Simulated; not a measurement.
# H2Al2B2, PBEsol: a self-consistent calculation at fixed positions

Program: an electronic-structure code (development build), plane waves with its own PAW datasets. The cell is a known structure type with other elements put in, at an estimated volume. It was generated, and needn't be a real material.

## Input

Lengths are in Å, energies in eV and positions fractional. Keys for the starting density, mixing and convergence are left out.

```yaml
crystal:
  lattice:
    - [2.889442, 0.0, 0.0]
    - [1.444721, -6.275033, 0.0]
    - [0.0, 0.0, -2.799553]
  atoms:
    - { symbol: H, position: [0.91002, 0.17996, 0.75] }
    - { symbol: H, position: [0.08998, 0.82004, 0.25] }
    - { symbol: Al, position: [0.30058, 0.39884, 0.25] }
    - { symbol: Al, position: [0.69942, 0.60116, 0.75] }
    - { symbol: B, position: [0.4645, 0.071, 0.25] }
    - { symbol: B, position: [0.5355, 0.929, 0.75] }
kpoints:
  mp_grid: { grid: [6, 3, 6], shift: [0.5, 0.0, 0.5] }
magnetization:
  spin_polarized: false
scf:
  occupations: { method: cold, width: 0.0343 }
  lower_state_search: "off"
hamiltonian:
  pseudopotentials: { kind: paw }
  xc: pbesol
basis:
  ecutwfc: 420
```

## Result

- Free energy: -1379.5260 eV per cell, -229.9210 eV per atom (its zero depends on the PAW datasets)
- Energy extrapolated to zero smearing: -1379.5254 eV per cell
- Valence electrons: 14
- k-points at the start of the run: 27
- Spin: not polarised

Electrons near each atom are the smooth valence density's integral over a sphere (radii in Å: H 0.66, Al 1.40, B 1.15). The spheres may overlap, only waves up to 11 Å⁻¹ are summed, and the values aren't ionic charges.

| Atom | Electrons |
|---|---|
| H 1 | 0.49 |
| H 2 | 0.49 |
| Al 3 | 2.81 |
| Al 4 | 2.81 |
| B 5 | 3.10 |
| B 6 | 3.10 |

Long-wave Fourier components of the smooth valence density, as its integral over the cell times exp(-iG·r), in electrons:

| h k l | d, Å | Re | Im |
|---|---|---|---|
| 0 1 0 | 6.275 | 1.91 | 0.00 |
| 0 2 0 | 3.138 | 1.48 | 0.00 |
| 1 0 0 | 2.816 | -1.89 | 0.00 |
| 1 1 0 | 2.816 | -1.90 | 0.00 |
| 0 1 1 | 2.557 | -0.18 | 0.00 |
| 0 1 -1 | 2.557 | 0.18 | 0.00 |
| 1 2 0 | 2.377 | -1.46 | 0.00 |
| 1 -1 0 | 2.377 | -1.46 | 0.00 |
| 0 3 0 | 2.092 | -0.68 | 0.00 |
| 0 2 1 | 2.089 | -0.39 | 0.00 |
| 0 2 -1 | 2.089 | 0.39 | 0.00 |
| 1 0 1 | 1.985 | -0.34 | 0.00 |
| 1 0 -1 | 1.985 | 0.34 | 0.00 |
| 1 1 1 | 1.985 | 0.33 | 0.00 |

This state isn't known to be the ground state.
